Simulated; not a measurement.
# Cs4Pd2F8, r2SCAN: a self-consistent calculation at fixed positions

Program: an electronic-structure code (development build), plane waves with its own PAW datasets. The cell is a known structure type with other elements put in, then strained and with its atoms displaced. It was generated, and needn't be a real material.

## Input

Lengths are in Å, energies in eV and positions fractional. Keys for the starting density, mixing and convergence are left out.

```yaml
crystal:
  lattice:
    - [4.735482, 4.475304, 0.030745]
    - [4.745168, -4.485196, -0.112387]
    - [0.073353, -0.131331, -8.505759]
  atoms:
    - { symbol: Cs, position: [0.517065, 0.028805, 0.760808] }
    - { symbol: Cs, position: [0.478693, 0.964003, 0.245706] }
    - { symbol: Cs, position: [0.030684, 0.524612, 0.244858] }
    - { symbol: Cs, position: [0.975164, 0.506568, 0.752201] }
    - { symbol: Pd, position: [0.019906, 0.002639, 0.002838] }
    - { symbol: Pd, position: [0.987343, 0.005213, 0.499236] }
    - { symbol: F, position: [0.225924, 0.758841, 0.972586] }
    - { symbol: F, position: [0.789991, 0.198935, 0.480116] }
    - { symbol: F, position: [0.77616, 0.250053, 0.011169] }
    - { symbol: F, position: [0.219784, 0.749552, 0.514371] }
    - { symbol: F, position: [0.221427, 0.213955, 0.009516] }
    - { symbol: F, position: [0.758697, 0.778559, 0.48686] }
    - { symbol: F, position: [0.784503, 0.768633, 0.994584] }
    - { symbol: F, position: [0.242115, 0.225693, 0.487674] }
kpoints:
  mp_grid: { grid: [3, 3, 2], shift: [0.5, 0.5, 0.0] }
magnetization:
  spin_polarized: false
scf:
  occupations: { method: cold, width: 0.1529 }
  lower_state_search: "off"
hamiltonian:
  pseudopotentials: { kind: paw }
  xc: r2scan
basis:
  ecutwfc: 500
```

## Result

- Free energy: -43201.1594 eV per cell, -3085.7971 eV per atom (its zero depends on the PAW datasets)
- Energy extrapolated to zero smearing: -43201.1594 eV per cell
- Valence electrons: 128
- k-points at the start of the run: 10
- Spin: not polarised

Electrons near each atom are the smooth valence density's integral over a sphere (radii in Å: Cs 1.40, Pd 1.40, F 0.96). The spheres may overlap, only waves up to 11 Å⁻¹ are summed, and the values aren't ionic charges.

| Atom | Electrons |
|---|---|
| Cs 1 | 6.68 |
| Cs 2 | 6.69 |
| Cs 3 | 6.69 |
| Cs 4 | 6.68 |
| Pd 5 | 17.11 |
| Pd 6 | 17.46 |
| F 7 | 6.67 |
| F 8 | 6.81 |
| F 9 | 6.64 |
| F 10 | 6.66 |
| F 11 | 6.70 |
| F 12 | 6.66 |
| F 13 | 6.66 |
| F 14 | 6.64 |

Long-wave Fourier components of the smooth valence density, as its integral over the cell times exp(-iG·r), in electrons:

| h k l | d, Å | Re | Im |
|---|---|---|---|
| 0 0 1 | 8.502 | 1.02 | -1.22 |
| 0 1 0 | 6.516 | 39.0 | 1.38 |
| 1 0 0 | 6.505 | 40.3 | -1.36 |
| 0 1 1 | 5.261 | -1.78 | -0.92 |
| 1 0 -1 | 5.194 | 1.89 | -2.37 |
| 1 0 1 | 5.139 | -0.38 | -3.11 |
| 0 1 -1 | 5.087 | -0.80 | 0.69 |
| 1 1 0 | 4.740 | 8.90 | 0.50 |
| 1 -1 0 | 4.479 | 8.88 | 0.49 |
| 0 0 2 | 4.251 | 58.0 | 3.19 |
| 1 1 1 | 4.170 | -1.55 | -4.35 |
| 1 1 -1 | 4.110 | 1.12 | -6.09 |
| 1 -1 -1 | 4.015 | -4.15 | -4.62 |
| 1 -1 1 | 3.912 | 1.11 | -8.32 |

This state isn't known to be the ground state.
